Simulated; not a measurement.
# Li4Al3, a composed functional: a self-consistent calculation at fixed positions

Program: an electronic-structure code (development build), plane waves with its own PAW datasets. The cell is a crystal's, with a point defect. It was generated, and needn't be a real material.

## Input

Lengths are in Å, energies in eV and positions fractional. Keys for the starting density, mixing and convergence are left out.

```yaml
crystal:
  lattice:
    - [5.523015, 2.765269, 0.050027]
    - [0.001875, 5.526787, -0.021797]
    - [0.043581, -0.015592, 3.979775]
  atoms:
    - { symbol: Li, position: [0.997647, 0.000874, 0.009284] }
    - { symbol: Li, position: [0.011405, 0.503761, 0.002848] }
    - { symbol: Li, position: [0.482166, 0.25396, 0.998068] }
    - { symbol: Li, position: [0.488498, 0.762297, 0.005373] }
    - { symbol: Al, position: [0.254427, 0.62418, 0.5058] }
    - { symbol: Al, position: [0.745999, 0.380619, 0.499766] }
    - { symbol: Al, position: [0.760445, 0.863496, 0.50245] }
kpoints:
  mp_grid: { grid: [3, 4, 5], shift: [0.5, 0.0, 0.0] }
magnetization:
  spin_polarized: false
scf:
  occupations: { method: fermi_dirac }
  lower_state_search: "off"
hamiltonian:
  pseudopotentials: { kind: paw }
  xc: { exchange: rpbe, correlation: vwn5 }
basis:
  ecutwfc: 420
```

## Result

- Free energy: -2493.1230 eV per cell, -356.1604 eV per atom (its zero depends on the PAW datasets)
- Energy extrapolated to zero smearing: -2493.0773 eV per cell
- Valence electrons: 21
- k-points at the start of the run: 31
- Spin: not polarised

Electrons near each atom are the smooth valence density's integral over a sphere (radii in Å: Li 1.40, Al 1.40). The spheres may overlap, only waves up to 11 Å⁻¹ are summed, and the values aren't ionic charges.

| Atom | Electrons |
|---|---|
| Li 1 | 2.79 |
| Li 2 | 2.80 |
| Li 3 | 2.76 |
| Li 4 | 2.77 |
| Al 5 | 2.01 |
| Al 6 | 2.00 |
| Al 7 | 2.02 |

Long-wave Fourier components of the smooth valence density, as its integral over the cell times exp(-iG·r), in electrons:

| h k l | d, Å | Re | Im |
|---|---|---|---|
| 1 0 0 | 5.521 | 0.05 | 1.39 |
| 1 1 0 | 4.944 | 1.05 | 1.45 |
| 0 1 0 | 4.941 | -1.27 | 1.41 |
| 0 0 1 | 3.979 | 5.06 | -0.15 |
| 1 0 1 | 3.262 | 0.03 | -1.20 |
| 1 0 -1 | 3.195 | -0.01 | -0.90 |
| 0 1 -1 | 3.125 | 0.45 | -0.28 |
| 1 1 1 | 3.104 | -0.62 | -0.21 |
| 1 1 -1 | 3.095 | -0.40 | -0.05 |
| 0 1 1 | 3.074 | 0.53 | -0.41 |
| 2 1 0 | 3.065 | 0.63 | -0.01 |
| 1 -1 0 | 3.062 | -0.33 | 0.47 |
| 1 2 0 | 2.763 | 6.02 | -0.25 |
| 2 0 0 | 2.760 | 6.07 | 0.49 |

This state isn't known to be the ground state.
